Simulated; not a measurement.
# Au2, a composed functional: a self-consistent calculation at fixed positions

Program: an electronic-structure code (development build), plane waves with its own PAW datasets. The cell is a crystal's, with a point defect. It was generated, and needn't be a real material.

## Input

Lengths are in Å, energies in eV and positions fractional. Keys for the starting density, mixing and convergence are left out.

```yaml
crystal:
  lattice:
    - [4.450324, -0.002658, -0.098666]
    - [-2.227464, 3.922064, 0.020539]
    - [-0.064498, -0.021735, 3.035063]
  atoms:
    - { symbol: Au, position: [0.217483, 0.567181, 0.413452] }
    - { symbol: Au, position: [0.655729, 0.293171, 0.706329] }
kpoints:
  mp_grid: { grid: [5, 5, 6], shift: [0.0, 0.0, 0.5] }
magnetization:
  spin_polarized: false
scf:
  occupations: { method: gaussian, width: 0.0295 }
  lower_state_search: "off"
hamiltonian:
  pseudopotentials: { kind: paw }
  xc: { exchange: r2scan, correlation: pbesol }
basis:
  ecutwfc: 500
```

## Result

- Free energy: -26353.3527 eV per cell, -13176.6764 eV per atom (its zero depends on the PAW datasets)
- Energy extrapolated to zero smearing: -26353.3521 eV per cell
- Valence electrons: 38
- k-points at the start of the run: 75
- Spin: not polarised

Electrons near each atom are the smooth valence density's integral over a sphere (radii in Å: Au 1.40). The spheres may overlap, only waves up to 11 Å⁻¹ are summed, and the values aren't ionic charges.

| Atom | Electrons |
|---|---|
| Au 1 | 17.83 |
| Au 2 | 17.83 |

Long-wave Fourier components of the smooth valence density, as its integral over the cell times exp(-iG·r), in electrons:

| h k l | d, Å | Re | Im |
|---|---|---|---|
| 0 1 0 | 3.920 | -16.7 | -7.83 |
| 1 -1 0 | 3.871 | -17.4 | 0.70 |
| 1 0 0 | 3.866 | -4.92 | -2.07 |
| 0 0 1 | 3.033 | -13.4 | 5.28 |
| 1 0 -1 | 2.440 | 12.2 | 11.9 |
| 1 -1 -1 | 2.424 | -4.37 | -1.53 |
| 0 1 -1 | 2.416 | -2.61 | -2.77 |
| 0 1 1 | 2.382 | 18.3 | 1.14 |
| 1 -1 1 | 2.353 | 16.5 | -7.32 |
| 1 0 1 | 2.336 | -11.9 | -0.26 |
| 1 -2 0 | 2.255 | 15.1 | -7.86 |
| 1 1 0 | 2.252 | 9.96 | 11.0 |
| 2 -1 0 | 2.224 | 14.0 | 5.25 |
| 0 2 0 | 1.960 | -1.25 | -1.51 |

This state isn't known to be the ground state.
